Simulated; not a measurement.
# Ga2Fe4O8, PBE +U: a self-consistent calculation at fixed positions

Program: an electronic-structure code (development build), plane waves with its own PAW datasets. The cell is a known structure type with other elements put in, at an estimated volume. It was generated, and needn't be a real material.

## Input

Lengths are in Å, energies in eV and positions fractional. Keys for the starting density, mixing and convergence are left out.

```yaml
crystal:
  lattice:
    - [0.0, 3.92946526, 3.92946526]
    - [3.92946526, 0.0, 3.92946526]
    - [3.92946526, 3.92946526, 0.0]
  atoms:
    - { symbol: Ga, position: [0.125, 0.125, 0.125] }
    - { symbol: Ga, position: [0.875, 0.875, 0.875] }
    - { symbol: Fe, position: [0.5, 0.5, 0.5], spin: 4.0 }
    - { symbol: Fe, position: [0.0, 0.5, 0.5], spin: 4.0 }
    - { symbol: Fe, position: [0.5, 0.5, 0.0], spin: -4.0 }
    - { symbol: Fe, position: [0.5, 0.0, 0.5], spin: -4.0 }
    - { symbol: O, position: [0.2416, 0.2416, 0.2416] }
    - { symbol: O, position: [0.2248, 0.7584, 0.7584] }
    - { symbol: O, position: [0.2416, 0.2416, 0.7752] }
    - { symbol: O, position: [0.7584, 0.2248, 0.7584] }
    - { symbol: O, position: [0.7752, 0.2416, 0.2416] }
    - { symbol: O, position: [0.7584, 0.7584, 0.7584] }
    - { symbol: O, position: [0.2416, 0.7752, 0.2416] }
    - { symbol: O, position: [0.7584, 0.7584, 0.2248] }
kpoints:
  mp_grid: { grid: [4, 4, 4], shift: [0.0, 0.0, 0.0] }
magnetization:
  spin_polarized: true
scf:
  occupations: { method: fermi_dirac }
hamiltonian:
  pseudopotentials: { kind: paw }
  xc: pbe
  hubbard:
    projectors: all-electron-ortho-atomic
    sites: [{ species: Fe, l: d, u_eff: 4.2 }]
basis:
  ecutwfc: 420
```

## Result

- Free energy: -30008.7939 eV per cell, -2143.4853 eV per atom (its zero depends on the PAW datasets)
- Energy extrapolated to zero smearing: -30008.7642 eV per cell
- Valence electrons: 138
- k-points at the start of the run: 36 (the crystal's symmetry wasn't imposed)
- Spin: collinear
- Total spin moment of the cell: about 0.0 μB

Electrons near each atom are the smooth valence density's integral over a sphere (radii in Å: Ga 1.40, Fe 1.40, O 0.95). The spheres may overlap, only waves up to 11 Å⁻¹ are summed, and the values aren't ionic charges. The spin moments are the program's own, from other spheres that don't overlap.

| Atom | Electrons | Spin moment, μB |
|---|---|---|
| Ga 1 | 17.00 | 0.00 |
| Ga 2 | 17.00 | 0.00 |
| Fe 3 | 15.92 | 3.84 |
| Fe 4 | 16.10 | 3.42 |
| Fe 5 | 16.01 | -3.64 |
| Fe 6 | 16.01 | -3.64 |
| O 7 | 6.02 | -0.08 |
| O 8 | 6.01 | -0.04 |
| O 9 | 6.01 | 0.06 |
| O 10 | 6.01 | 0.06 |
| O 11 | 6.01 | -0.04 |
| O 12 | 6.02 | -0.08 |
| O 13 | 6.01 | 0.06 |
| O 14 | 6.01 | 0.06 |

Long-wave Fourier components of the smooth valence density, as its integral over the cell times exp(-iG·r), in electrons:

| h k l | d, Å | Re | Im |
|---|---|---|---|
| 0 0 1 | 4.537 | -8.22 | 0.00 |
| 0 1 0 | 4.537 | -8.22 | 0.00 |
| 1 0 0 | 4.537 | -8.11 | 0.00 |
| 1 1 1 | 4.537 | 8.34 | 0.00 |
| 0 1 1 | 3.929 | -0.02 | 0.00 |
| 1 0 1 | 3.929 | -0.18 | 0.00 |
| 1 1 0 | 3.929 | -0.18 | 0.00 |
| 0 1 -1 | 2.779 | 17.7 | 0.00 |
| 1 0 -1 | 2.779 | 17.6 | 0.00 |
| 1 1 2 | 2.779 | -17.9 | 0.00 |
| 1 2 1 | 2.779 | -17.9 | 0.00 |
| 1 -1 0 | 2.779 | 17.6 | 0.00 |
| 2 1 1 | 2.779 | -17.7 | 0.00 |
| 0 1 2 | 2.370 | -31.3 | 0.00 |

A later search on this cell and these settings reached a state 1.5 meV per atom lower, so the state above isn't the ground state.
